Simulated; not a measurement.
# Hf8Au4, PBE: a self-consistent calculation at fixed positions

Program: an electronic-structure code (development build), plane waves with its own PAW datasets. The cell is disordered. It was generated, and needn't be a real material.

## Input

Lengths are in Å, energies in eV and positions fractional. Keys for the starting density, mixing and convergence are left out.

```yaml
crystal:
  lattice:
    - [7.424716, 0.565443, 0.495736]
    - [0.379097, 6.67694, -0.18686]
    - [0.161294, 0.137093, 5.521003]
  atoms:
    - { symbol: Hf, position: [0.663945, 0.312523, 0.875455] }
    - { symbol: Hf, position: [0.497785, 0.518823, 0.463634] }
    - { symbol: Hf, position: [0.117271, 0.912284, 0.810265] }
    - { symbol: Hf, position: [0.870433, 0.63468, 0.667302] }
    - { symbol: Hf, position: [0.448333, 0.987868, 0.038101] }
    - { symbol: Hf, position: [0.194257, 0.259916, 0.486098] }
    - { symbol: Hf, position: [0.039359, 0.331412, 0.999089] }
    - { symbol: Hf, position: [0.167695, 0.657518, 0.247414] }
    - { symbol: Au, position: [0.438942, 0.92148, 0.53525] }
    - { symbol: Au, position: [0.665415, 0.143915, 0.404441] }
    - { symbol: Au, position: [0.730292, 0.773994, 0.250797] }
    - { symbol: Au, position: [0.978882, 0.015692, 0.286475] }
kpoints:
  mp_grid: { grid: [3, 3, 4], shift: [0.5, 0.5, 0.0] }
magnetization:
  spin_polarized: false
scf:
  occupations: { method: fermi_dirac }
  lower_state_search: "off"
hamiltonian:
  pseudopotentials: { kind: paw }
  xc: pbe
basis:
  ecutwfc: 420
```

## Result

- Free energy: -178362.4708 eV per cell, -14863.5392 eV per atom (its zero depends on the PAW datasets)
- Energy extrapolated to zero smearing: -178362.2603 eV per cell
- Valence electrons: 284
- k-points at the start of the run: 19
- Spin: not polarised

Electrons near each atom are the smooth valence density's integral over a sphere (radii in Å: Hf 1.40, Au 1.40). The spheres may overlap, only waves up to 11 Å⁻¹ are summed, and the values aren't ionic charges.

| Atom | Electrons |
|---|---|
| Hf 1 | 23.91 |
| Hf 2 | 24.06 |
| Hf 3 | 24.07 |
| Hf 4 | 23.93 |
| Hf 5 | 23.93 |
| Hf 6 | 24.06 |
| Hf 7 | 24.10 |
| Hf 8 | 24.09 |
| Au 9 | 18.29 |
| Au 10 | 18.30 |
| Au 11 | 18.13 |
| Au 12 | 18.28 |

Long-wave Fourier components of the smooth valence density, as its integral over the cell times exp(-iG·r), in electrons:

| h k l | d, Å | Re | Im |
|---|---|---|---|
| 1 0 0 | 7.363 | 8.77 | -7.41 |
| 0 1 0 | 6.633 | 14.6 | -1.77 |
| 0 0 1 | 5.498 | -19.5 | -16.0 |
| 1 1 0 | 5.284 | -7.69 | -10.4 |
| 1 -1 0 | 4.636 | -12.6 | -19.6 |
| 1 0 1 | 4.629 | 13.0 | 9.03 |
| 0 1 -1 | 4.263 | 3.87 | -3.70 |
| 1 0 -1 | 4.212 | 30.7 | -4.36 |
| 0 1 1 | 4.204 | 27.0 | -20.8 |
| 1 1 1 | 3.928 | 27.6 | -11.4 |
| 1 1 -1 | 3.702 | -25.2 | -16.6 |
| 2 0 0 | 3.682 | 22.0 | -45.8 |
| 1 -1 1 | 3.677 | 7.85 | -13.2 |
| 1 -1 -1 | 3.425 | -96.6 | -3.19 |

This state isn't known to be the ground state.
